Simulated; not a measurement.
# C2H6, revPBE0: a self-consistent calculation at fixed positions

Program: an electronic-structure code (development build), plane waves with its own PAW datasets. The system is an isolated atom, molecule or cluster in a periodic box.

## Input

Lengths are in Å, energies in eV and positions fractional. Keys for the starting density, mixing and convergence are left out.

```yaml
crystal:
  lattice:
    - [9.054758, 0.0, 0.0]
    - [0.0, 9.940793, 0.0]
    - [0.0, 0.0, 9.277799]
  atoms:
    - { symbol: C, position: [0.514558796, 0.575250973, 0.501895578] }
    - { symbol: C, position: [0.485420373, 0.420589221, 0.498831543] }
    - { symbol: H, position: [0.410579878, 0.626015624, 0.486731375] }
    - { symbol: H, position: [0.56201559, 0.600880465, 0.599290575] }
    - { symbol: H, position: [0.586780808, 0.59703495, 0.415410242] }
    - { symbol: H, position: [0.589420122, 0.373984376, 0.516103789] }
    - { symbol: H, position: [0.43297429, 0.392731928, 0.400709425] }
    - { symbol: H, position: [0.414567551, 0.399404629, 0.585546074] }
kpoints:
  mp_grid: { grid: [1, 1, 1], shift: [0, 0, 0] }
magnetization:
  spin_polarized: false
scf:
  occupations: { method: gaussian, width: 0.0289 }
hamiltonian:
  pseudopotentials: { kind: paw }
  xc: revpbe0
basis:
  ecutwfc: 420
```

## Result

- Free energy: -601.1178 eV per cell, -75.1397 eV per atom (its zero depends on the PAW datasets)
- Valence electrons: 14
- k-points at the start of the run: 1
- Spin: not polarised

Electrons near each atom are the smooth valence density's integral over a sphere (radii in Å: C 1.06, H 0.66). The spheres may overlap, only waves up to 11 Å⁻¹ are summed, and the values aren't ionic charges.

| Atom | Electrons |
|---|---|
| C 1 | 4.71 |
| C 2 | 4.70 |
| H 3 | 0.90 |
| H 4 | 0.96 |
| H 5 | 0.93 |
| H 6 | 0.92 |
| H 7 | 0.92 |
| H 8 | 0.94 |

Long-wave Fourier components of the smooth valence density, as its integral over the cell times exp(-iG·r), in electrons:

| h k l | d, Å | Re | Im |
|---|---|---|---|
| 0 1 0 | 9.941 | -11.2 | -0.14 |
| 0 0 1 | 9.278 | -12.7 | 0.04 |
| 1 0 0 | 9.055 | -12.6 | -0.02 |
| 0 1 1 | 6.783 | 10.1 | 0.08 |
| 0 1 -1 | 6.783 | 10.2 | 0.15 |
| 1 1 0 | 6.694 | 9.44 | 0.12 |
| 1 -1 0 | 6.694 | 10.7 | -0.12 |
| 1 0 1 | 6.480 | 11.4 | -0.02 |
| 1 0 -1 | 6.480 | 11.4 | 0.06 |
| 1 1 1 | 5.429 | -8.64 | -0.05 |
| 1 1 -1 | 5.429 | -8.78 | -0.15 |
| 1 -1 1 | 5.429 | -9.65 | 0.13 |
| 1 -1 -1 | 5.429 | -9.56 | 0.08 |
| 0 2 0 | 4.970 | 4.66 | 0.12 |

This state isn't known to be the ground state.
